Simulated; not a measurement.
# Pd4Sb4, PBE0: a self-consistent calculation at fixed positions

Program: an electronic-structure code (development build), plane waves with its own PAW datasets. The cell is strained, with displaced atoms. It was generated, and needn't be a real material.

## Input

Lengths are in Å, energies in eV and positions fractional. Keys for the starting density, mixing and convergence are left out.

```yaml
crystal:
  lattice:
    - [2.034979, 3.518066, -5.549185]
    - [-2.048419, 3.569376, 0.027499]
    - [2.053726, 3.615989, 5.617852]
  atoms:
    - { symbol: Pd, position: [0.972933, 0.040318, 0.985784] }
    - { symbol: Pd, position: [0.500156, 0.006621, 0.515622] }
    - { symbol: Pd, position: [0.269157, 0.009852, 0.736733] }
    - { symbol: Pd, position: [0.774551, 0.000832, 0.262908] }
    - { symbol: Sb, position: [0.05205, 0.298065, 0.308043] }
    - { symbol: Sb, position: [0.544721, 0.333662, 0.785632] }
    - { symbol: Sb, position: [0.456179, 0.663213, 0.202468] }
    - { symbol: Sb, position: [0.967469, 0.640859, 0.704188] }
kpoints:
  mp_grid: { grid: [2, 3, 2], shift: [0, 0, 0] }
magnetization:
  spin_polarized: false
scf:
  occupations: { method: cold, width: 0.0173 }
hamiltonian:
  pseudopotentials: { kind: paw }
  xc: pbe0
basis:
  ecutwfc: 420
```

## Result

The hybrid ran on the mesh above. Its free energy and density were then corrected to a 3×5×3 mesh, by adding the change that a PBE run showed between the two meshes.

- Free energy: -53854.1476 eV per cell, -6731.7684 eV per atom (its zero depends on the PAW datasets)
- Valence electrons: 132
- k-points at the start of the run: 8
- Spin: not polarised

Electrons near each atom are the smooth valence density's integral over a sphere (radii in Å: Pd 1.40, Sb 1.40). The spheres may overlap, only waves up to 11 Å⁻¹ are summed, and the values aren't ionic charges.

| Atom | Electrons |
|---|---|
| Pd 1 | 17.49 |
| Pd 2 | 17.57 |
| Pd 3 | 17.61 |
| Pd 4 | 17.51 |
| Sb 5 | 13.14 |
| Sb 6 | 13.18 |
| Sb 7 | 13.01 |
| Sb 8 | 13.09 |

Long-wave Fourier components of the smooth valence density, as its integral over the cell times exp(-iG·r), in electrons:

| h k l | d, Å | Re | Im |
|---|---|---|---|
| 0 0 1 | 6.021 | -4.21 | 3.55 |
| 1 0 0 | 5.958 | 0.35 | 1.23 |
| 1 0 -1 | 5.583 | -0.85 | 7.15 |
| 0 1 1 | 3.878 | -1.03 | -1.78 |
| 1 1 0 | 3.845 | 0.57 | -2.28 |
| 1 1 1 | 3.568 | 33.2 | -7.55 |
| 0 1 0 | 3.552 | 32.5 | -6.63 |
| 1 0 1 | 3.548 | 30.2 | -0.68 |
| 1 0 -2 | 3.312 | 4.71 | -4.77 |
| 2 0 -1 | 3.280 | -0.83 | 1.48 |
| 0 1 2 | 3.030 | 31.4 | 0.23 |
| 0 0 2 | 3.010 | -29.4 | -0.30 |
| 1 -1 -1 | 3.005 | -30.5 | 11.9 |
| 1 1 -1 | 2.989 | 30.9 | 4.83 |

This state isn't known to be the ground state.
